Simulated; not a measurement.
# O3VSr, PBE with spin-orbit coupling: a self-consistent calculation at fixed positions

Program: an electronic-structure code (development build), plane waves with its own PAW datasets. The cell is a known structure type with other elements put in, at an estimated volume. It was generated, and needn't be a real material.

## Input

Lengths are in Å, energies in eV and positions fractional. Keys for the starting density, mixing and convergence are left out.

```yaml
crystal:
  lattice:
    - [3.852924, 0.0, 0.0]
    - [0.0, 3.852924, 0.0]
    - [0.0, 0.0, 3.852924]
  atoms:
    - { symbol: O, position: [0.5, 0.0, 0.0] }
    - { symbol: O, position: [0.0, 0.5, 0.0] }
    - { symbol: O, position: [0.0, 0.0, 0.5] }
    - { symbol: V, position: [0.0, 0.0, 0.0], spin: 2, spin_axis: [-0.15453, 0.39137, 0.90717] }
    - { symbol: Sr, position: [0.5, 0.5, 0.5] }
kpoints:
  mp_grid: { grid: [5, 5, 5], shift: [0.5, 0.5, 0.5] }
magnetization:
  noncollinear: true
  spin_orbit: true
scf:
  occupations: { method: gaussian, width: 0.0393 }
hamiltonian:
  pseudopotentials: { kind: paw_fr }
  xc: pbe
basis:
  ecutwfc: 420
```

## Result

- Free energy: -8166.0230 eV per cell, -1633.2046 eV per atom (its zero depends on the PAW datasets)
- Energy extrapolated to zero smearing: -8166.0220 eV per cell
- Valence electrons: 41
- k-points at the start of the run: 63
- Spin: spinor wavefunctions
- Total spin moment of the cell: about (0.0, 0.0, 0.0) μB

Electrons near each atom are the smooth valence density's integral over a sphere (radii in Å: O 0.95, V 1.40, Sr 1.40). The spheres may overlap, only waves up to 11 Å⁻¹ are summed, and the values aren't ionic charges. The spin moments are the program's own, under a smooth weight round each atom that overlaps its neighbours', so an atom can show some of a neighbour's spin and they needn't add up to the total.

| Atom | Electrons | Spin moment (x, y, z), μB |
|---|---|---|
| O 1 | 5.73 | 0.00, 0.00, 0.00 |
| O 2 | 5.73 | 0.00, 0.00, 0.00 |
| O 3 | 5.73 | 0.00, 0.00, 0.00 |
| V 4 | 13.47 | 0.00, 0.01, 0.02 |
| Sr 5 | 8.09 | 0.00, 0.00, 0.00 |

Long-wave Fourier components of the smooth valence density, as its integral over the cell times exp(-iG·r), in electrons:

| h k l | d, Å | Re | Im |
|---|---|---|---|
| 0 0 1 | 3.853 | 8.64 | 0.00 |
| 0 1 0 | 3.853 | 8.64 | 0.00 |
| 1 0 0 | 3.853 | 8.64 | 0.00 |
| 0 1 1 | 2.724 | 7.51 | 0.00 |
| 0 1 -1 | 2.724 | 7.51 | 0.00 |
| 1 0 1 | 2.724 | 7.51 | 0.00 |
| 1 0 -1 | 2.724 | 7.51 | 0.00 |
| 1 1 0 | 2.724 | 7.51 | 0.00 |
| 1 -1 0 | 2.724 | 7.51 | 0.00 |
| 1 1 1 | 2.224 | -7.00 | 0.00 |
| 1 1 -1 | 2.224 | -7.00 | 0.00 |
| 1 -1 1 | 2.224 | -7.00 | 0.00 |
| 1 -1 -1 | 2.224 | -7.00 | 0.00 |
| 0 0 2 | 1.927 | 16.1 | 0.00 |

This state isn't known to be the ground state.
